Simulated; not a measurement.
# Au3Gd3In3, PBE: a self-consistent calculation at fixed positions

Program: an electronic-structure code (development build), plane waves with its own PAW datasets. The cell matches entry 1510158 of the Crystallography Open Database, at 0.994 times its volume per atom.

## Input

Lengths are in Å, energies in eV and positions fractional. Keys for the starting density, mixing and convergence are left out.

```yaml
crystal:
  lattice:
    - [7.68568, 0.0, 0.0]
    - [-3.84284, 6.655999, 0.0]
    - [0.0, 0.0, 3.972598]
  atoms:
    - { symbol: Au, position: [0.0, 0.0, 0.5] }
    - { symbol: Au, position: [0.3333, 0.6667, 0.0] }
    - { symbol: Au, position: [0.6667, 0.3333, 0.0] }
    - { symbol: Gd, position: [0.595, 0.0, 0.5] }
    - { symbol: Gd, position: [0.405, 0.405, 0.5] }
    - { symbol: Gd, position: [0.0, 0.595, 0.5] }
    - { symbol: In, position: [0.255, 0.0, 0.0] }
    - { symbol: In, position: [0.745, 0.745, 0.0] }
    - { symbol: In, position: [0.0, 0.255, 0.0] }
kpoints:
  mp_grid: { grid: [3, 3, 5], shift: [0.0, 0.0, 0.5] }
magnetization:
  spin_polarized: false
scf:
  occupations: { method: fermi_dirac }
  lower_state_search: "off"
hamiltonian:
  pseudopotentials: { kind: paw }
  xc: pbe
basis:
  ecutwfc: 420
```

## Result

- Free energy: -84223.6675 eV per cell, -9358.1853 eV per atom (its zero depends on the PAW datasets)
- Energy extrapolated to zero smearing: -84222.3731 eV per cell
- Valence electrons: 150
- k-points at the start of the run: 12
- Spin: not polarised

Electrons near each atom are the smooth valence density's integral over a sphere (radii in Å: Au 1.40, Gd 1.40, In 1.40). The spheres may overlap, only waves up to 11 Å⁻¹ are summed, and the values aren't ionic charges.

| Atom | Electrons |
|---|---|
| Au 1 | 18.02 |
| Au 2 | 17.94 |
| Au 3 | 17.94 |
| Gd 4 | 15.88 |
| Gd 5 | 15.87 |
| Gd 6 | 15.88 |
| In 7 | 11.58 |
| In 8 | 11.58 |
| In 9 | 11.58 |

Long-wave Fourier components of the smooth valence density, as its integral over the cell times exp(-iG·r), in electrons:

| h k l | d, Å | Re | Im |
|---|---|---|---|
| 1 0 0 | 6.656 | 0.38 | 0.00 |
| 0 1 0 | 6.656 | 0.38 | 0.00 |
| 1 -1 0 | 6.656 | 0.36 | 0.00 |
| 0 0 1 | 3.973 | 3.66 | 0.00 |
| 1 1 0 | 3.843 | 16.2 | 7.09 |
| 1 -2 0 | 3.843 | 16.2 | 7.09 |
| 2 -1 0 | 3.843 | 16.2 | -7.09 |
| 0 1 1 | 3.411 | -10.5 | 0.00 |
| 0 1 -1 | 3.411 | -10.5 | 0.00 |
| 1 0 1 | 3.411 | -10.5 | 0.00 |
| 1 0 -1 | 3.411 | -10.5 | 0.00 |
| 1 -1 1 | 3.411 | -10.5 | 0.00 |
| 1 -1 -1 | 3.411 | -10.5 | 0.00 |
| 2 0 0 | 3.328 | 11.6 | 0.00 |

This state isn't known to be the ground state.
